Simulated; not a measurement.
# Al4O6, a composed functional: a self-consistent calculation at fixed positions

Program: an electronic-structure code (development build), plane waves with its own PAW datasets. The cell matches entry 9007634 of the Crystallography Open Database, at 0.983 times its volume per atom.

## Input

Lengths are in Å, energies in eV and positions fractional. Keys for the starting density, mixing and convergence are left out.

```yaml
crystal:
  lattice:
    - [2.36374762, 1.36470874, 4.30585915]
    - [-2.36374762, 1.36470874, 4.30585915]
    - [0.0, -2.72941749, 4.30585915]
  atoms:
    - { symbol: Al, position: [0.35228, 0.35228, 0.35228] }
    - { symbol: Al, position: [0.14772, 0.14772, 0.14772] }
    - { symbol: Al, position: [0.64772, 0.64772, 0.64772] }
    - { symbol: Al, position: [0.85228, 0.85228, 0.85228] }
    - { symbol: O, position: [0.5564, 0.9436, 0.25] }
    - { symbol: O, position: [0.25, 0.5564, 0.9436] }
    - { symbol: O, position: [0.9436, 0.25, 0.5564] }
    - { symbol: O, position: [0.4436, 0.0564, 0.75] }
    - { symbol: O, position: [0.75, 0.4436, 0.0564] }
    - { symbol: O, position: [0.0564, 0.75, 0.4436] }
kpoints:
  mp_grid: { grid: [5, 5, 5], shift: [0.5, 0.5, 0.5] }
magnetization:
  spin_polarized: false
scf:
  occupations: { method: fermi_dirac, width: 0.1025 }
  lower_state_search: "off"
hamiltonian:
  pseudopotentials: { kind: paw }
  xc: { exchange: rpbe, correlation: none }
basis:
  ecutwfc: 420
```

## Result

- Free energy: -5489.3387 eV per cell, -548.9339 eV per atom (its zero depends on the PAW datasets)
- Energy extrapolated to zero smearing: -5489.3387 eV per cell
- Valence electrons: 48
- k-points at the start of the run: 19
- Spin: not polarised

Electrons near each atom are the smooth valence density's integral over a sphere (radii in Å: Al 1.40, O 0.95). The spheres may overlap, only waves up to 11 Å⁻¹ are summed, and the values aren't ionic charges.

| Atom | Electrons |
|---|---|
| Al 1 | 4.04 |
| Al 2 | 4.04 |
| Al 3 | 4.04 |
| Al 4 | 4.04 |
| O 5 | 5.97 |
| O 6 | 5.97 |
| O 7 | 5.97 |
| O 8 | 5.97 |
| O 9 | 5.97 |
| O 10 | 5.97 |

Long-wave Fourier components of the smooth valence density, as its integral over the cell times exp(-iG·r), in electrons:

| h k l | d, Å | Re | Im |
|---|---|---|---|
| 1 1 0 | 3.458 | -3.84 | 0.00 |
| 0 1 1 | 3.458 | -3.84 | 0.00 |
| 1 0 1 | 3.458 | -3.84 | 0.00 |
| 1 1 2 | 2.535 | 1.93 | 0.00 |
| 1 2 1 | 2.535 | 1.93 | 0.00 |
| 2 1 1 | 2.535 | 1.93 | 0.00 |
| 0 1 -1 | 2.364 | -10.7 | 0.00 |
| 1 0 -1 | 2.364 | -10.7 | 0.00 |
| 1 -1 0 | 2.364 | -10.7 | 0.00 |
| 2 2 2 | 2.153 | -20.6 | 0.00 |
| 1 0 2 | 2.072 | 16.6 | 0.00 |
| 0 1 2 | 2.072 | -16.6 | 0.00 |
| 1 2 0 | 2.072 | -16.6 | 0.00 |
| 2 1 0 | 2.072 | 16.6 | 0.00 |

This state isn't known to be the ground state.
